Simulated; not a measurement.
# Y2Mn4O8, PBE: a self-consistent calculation at fixed positions

Program: an electronic-structure code (development build), plane waves with its own PAW datasets. The cell is a known structure type with other elements put in, then strained and with its atoms displaced. It was generated, and needn't be a real material.

## Input

Lengths are in Å, energies in eV and positions fractional. Keys for the starting density, mixing and convergence are left out.

```yaml
crystal:
  lattice:
    - [-0.043095, 6.191209, -0.026698]
    - [6.184692, -0.043095, 0.056071]
    - [3.025546, 3.095603, -4.875645]
  atoms:
    - { symbol: "Y", position: [0.016939, 0.000336, 0.998113] }
    - { symbol: "Y", position: [0.74702, 0.263014, 0.487729] }
    - { symbol: Mn, position: [0.866433, 0.626868, 0.746881] }
    - { symbol: Mn, position: [0.376535, 0.63, 0.241553] }
    - { symbol: Mn, position: [0.364836, 0.629338, 0.748847] }
    - { symbol: Mn, position: [0.381472, 0.132039, 0.244449] }
    - { symbol: O, position: [0.617803, 0.398956, 0.215237] }
    - { symbol: O, position: [0.138728, 0.407889, 0.721457] }
    - { symbol: O, position: [0.165941, 0.396633, 0.233666] }
    - { symbol: O, position: [0.135171, 0.86391, 0.733433] }
    - { symbol: O, position: [0.129453, 0.876295, 0.283664] }
    - { symbol: O, position: [0.606792, 0.38215, 0.784086] }
    - { symbol: O, position: [0.581828, 0.86103, 0.280766] }
    - { symbol: O, position: [0.61037, 0.833846, 0.778984] }
kpoints:
  mp_grid: { grid: [4, 4, 4], shift: [0.0, 0.0, 0.5] }
magnetization:
  spin_polarized: false
scf:
  occupations: { method: fermi_dirac }
  lower_state_search: "off"
hamiltonian:
  pseudopotentials: { kind: paw }
  xc: pbe
basis:
  ecutwfc: 420
```

## Result

- Free energy: -27834.6346 eV per cell, -1988.1882 eV per atom (its zero depends on the PAW datasets)
- Energy extrapolated to zero smearing: -27834.1745 eV per cell
- Valence electrons: 130
- k-points at the start of the run: 32
- Spin: not polarised

Electrons near each atom are the smooth valence density's integral over a sphere (radii in Å: Y 1.40, Mn 1.40, O 0.95). The spheres may overlap, only waves up to 11 Å⁻¹ are summed, and the values aren't ionic charges.

| Atom | Electrons |
|---|---|
| Y 1 | 9.17 |
| Y 2 | 9.07 |
| Mn 3 | 14.41 |
| Mn 4 | 14.49 |
| Mn 5 | 14.40 |
| Mn 6 | 14.43 |
| O 7 | 5.66 |
| O 8 | 5.62 |
| O 9 | 5.65 |
| O 10 | 5.65 |
| O 11 | 5.65 |
| O 12 | 5.63 |
| O 13 | 5.61 |
| O 14 | 5.62 |

Long-wave Fourier components of the smooth valence density, as its integral over the cell times exp(-iG·r), in electrons:

| h k l | d, Å | Re | Im |
|---|---|---|---|
| 0 1 0 | 5.270 | -14.3 | 14.2 |
| 1 0 1 | 5.251 | -13.9 | 13.3 |
| 1 0 0 | 5.211 | -14.4 | -14.5 |
| 0 1 1 | 5.184 | -14.2 | -13.1 |
| 0 0 1 | 4.890 | 0.97 | -0.41 |
| 1 -1 0 | 4.405 | 0.46 | -1.53 |
| 1 1 1 | 4.345 | 1.38 | -0.86 |
| 1 -1 1 | 3.304 | 12.4 | -0.41 |
| 1 1 0 | 3.259 | 12.5 | -0.99 |
| 1 -1 -1 | 3.242 | 12.1 | -0.84 |
| 1 1 2 | 3.237 | 12.3 | -0.06 |
| 2 0 1 | 3.095 | 11.9 | -3.29 |
| 0 2 1 | 3.092 | 11.4 | -2.78 |
| 0 1 -1 | 2.905 | 19.1 | 17.6 |

This state isn't known to be the ground state.
